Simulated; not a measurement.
# Te2Na4O6, PBE: a self-consistent calculation at fixed positions

Program: an electronic-structure code (development build), plane waves with its own PAW datasets. The cell is a known structure type with other elements put in, at an estimated volume. It was generated, and needn't be a real material.

## Input

Lengths are in Å, energies in eV and positions fractional. Keys for the starting density, mixing and convergence are left out.

```yaml
crystal:
  lattice:
    - [0.0, 5.683685, 0.0]
    - [4.929369, -2.841842, 0.0]
    - [0.0, 0.0, -6.569568]
  atoms:
    - { symbol: Te, position: [0.34, 0.68, 0.648] }
    - { symbol: Te, position: [0.66, 0.32, 0.352] }
    - { symbol: Na, position: [0.666, 0.332, 0.875] }
    - { symbol: Na, position: [0.334, 0.668, 0.125] }
    - { symbol: O, position: [0.766, 0.532, 0.546] }
    - { symbol: O, position: [0.234, 0.468, 0.454] }
    - { symbol: Na, position: [0.0, 0.0, 0.5] }
    - { symbol: Na, position: [0.0, 0.0, 0.0] }
    - { symbol: O, position: [0.19, 0.81, 0.781] }
    - { symbol: O, position: [0.38, 0.19, 0.219] }
    - { symbol: O, position: [0.81, 0.19, 0.219] }
    - { symbol: O, position: [0.62, 0.81, 0.781] }
kpoints:
  mp_grid: { grid: [4, 4, 3], shift: [0.0, 0.0, 0.0] }
magnetization:
  spin_polarized: false
scf:
  occupations: { method: fermi_dirac, width: 0.0262 }
  lower_state_search: "off"
hamiltonian:
  pseudopotentials: { kind: paw }
  xc: pbe
basis:
  ecutwfc: 420
```

## Result

- Free energy: -23296.4093 eV per cell, -1941.3674 eV per atom (its zero depends on the PAW datasets)
- Energy extrapolated to zero smearing: -23296.3998 eV per cell
- Valence electrons: 104
- k-points at the start of the run: 17
- Spin: not polarised

Electrons near each atom are the smooth valence density's integral over a sphere (radii in Å: Te 1.40, Na 1.40, O 0.95). The spheres may overlap, only waves up to 11 Å⁻¹ are summed, and the values aren't ionic charges.

| Atom | Electrons |
|---|---|
| Te 1 | 16.95 |
| Te 2 | 16.95 |
| Na 3 | 8.24 |
| Na 4 | 8.24 |
| O 5 | 5.93 |
| O 6 | 5.93 |
| Na 7 | 8.34 |
| Na 8 | 8.35 |
| O 9 | 5.97 |
| O 10 | 5.97 |
| O 11 | 5.97 |
| O 12 | 5.97 |

Long-wave Fourier components of the smooth valence density, as the integral over the cell of the density times exp(-iG·r), in electrons:

| h k l | d, Å | Re | Im |
|---|---|---|---|
| 0 0 1 | 6.570 | -11.5 | 0.00 |
| 0 1 0 | 4.929 | -5.31 | 0.00 |
| 1 -1 0 | 4.924 | -8.57 | 0.00 |
| 1 0 0 | 4.924 | -8.57 | 0.00 |
| 0 1 1 | 3.943 | -15.1 | 0.00 |
| 0 1 -1 | 3.943 | 38.4 | 0.00 |
| 1 0 1 | 3.940 | 6.02 | 0.00 |
| 1 0 -1 | 3.940 | -5.43 | 0.00 |
| 1 -1 1 | 3.940 | -5.43 | 0.00 |
| 1 -1 -1 | 3.940 | 6.02 | 0.00 |
| 0 0 2 | 3.285 | -1.58 | 0.00 |
| 1 -2 0 | 2.845 | 41.5 | 0.00 |
| 1 1 0 | 2.845 | 41.5 | 0.00 |
| 2 -1 0 | 2.842 | 36.8 | 0.00 |

This state isn't known to be the ground state.
